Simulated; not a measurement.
# Tb2O4, r2SCAN +U: a self-consistent calculation at fixed positions

Program: an electronic-structure code (development build), plane waves with its own PAW datasets. The cell is a known structure type with other elements put in, at an estimated volume. It was generated, and needn't be a real material.

## Input

Lengths are in Å, energies in eV and positions fractional. Keys for the starting density, mixing and convergence are left out.

```yaml
crystal:
  lattice:
    - [2.60484376, 2.60484376, 0.0]
    - [-2.60484376, 2.60484376, 0.0]
    - [0.0, 0.0, 5.20968753]
  atoms:
    - { symbol: Tb, position: [0.0, 0.0, 0.0], spin: 7.0 }
    - { symbol: Tb, position: [0.5, 0.5, 0.5], spin: -7.0 }
    - { symbol: O, position: [0.5, 0.0, 0.25] }
    - { symbol: O, position: [0.0, 0.5, 0.75] }
    - { symbol: O, position: [0.5, 0.0, 0.75] }
    - { symbol: O, position: [0.0, 0.5, 0.25] }
kpoints:
  mp_grid: { grid: [5, 5, 4], shift: [0.0, 0.0, 0.0] }
magnetization:
  spin_polarized: true
scf:
  occupations: { method: gaussian, width: 0.0155 }
hamiltonian:
  pseudopotentials: { kind: paw }
  xc: r2scan
  hubbard:
    projectors: all-electron-ortho-atomic
    sites: [{ species: Tb, l: f, u_eff: 4.75 }]
basis:
  ecutwfc: 500
```

## Result

- Free energy: -22195.5363 eV per cell, -3699.2561 eV per atom (its zero depends on the PAW datasets)
- Energy extrapolated to zero smearing: -22195.5363 eV per cell
- Valence electrons: 62
- k-points at the start of the run: 18
- Spin: collinear
- Total spin moment of the cell: about 0.0 μB

Electrons near each atom are the smooth valence density's integral over a sphere (radii in Å: Tb 1.40, O 0.95). The spheres may overlap, only waves up to 11 Å⁻¹ are summed, and the values aren't ionic charges. The spin moments are the program's own, from other spheres that don't overlap.

| Atom | Electrons | Spin moment, μB |
|---|---|---|
| Tb 1 | 16.82 | 6.58 |
| Tb 2 | 16.82 | -6.58 |
| O 3 | 5.79 | 0.00 |
| O 4 | 5.79 | 0.00 |
| O 5 | 5.79 | 0.00 |
| O 6 | 5.79 | 0.00 |

Long-wave Fourier components of the smooth valence density, as its integral over the cell times exp(-iG·r), in electrons:

| h k l | d, Å | Re | Im |
|---|---|---|---|
| 0 1 1 | 3.008 | 22.7 | 0.00 |
| 0 1 -1 | 3.008 | 22.7 | 0.00 |
| 1 0 1 | 3.008 | 22.7 | 0.00 |
| 1 0 -1 | 3.008 | 22.7 | 0.00 |
| 0 0 2 | 2.605 | 3.47 | 0.00 |
| 1 1 0 | 2.605 | 3.47 | 0.00 |
| 1 -1 0 | 2.605 | 3.47 | 0.00 |
| 1 1 2 | 1.842 | 23.9 | 0.00 |
| 1 1 -2 | 1.842 | 23.9 | 0.00 |
| 1 -1 2 | 1.842 | 23.9 | 0.00 |
| 1 -1 -2 | 1.842 | 23.9 | 0.00 |
| 2 0 0 | 1.842 | 23.9 | 0.00 |
| 0 2 0 | 1.842 | 23.9 | 0.00 |
| 0 1 3 | 1.571 | 9.78 | 0.00 |

This state isn't known to be the ground state. An open f shell has many self-consistent states, and a run often ends in a higher one.
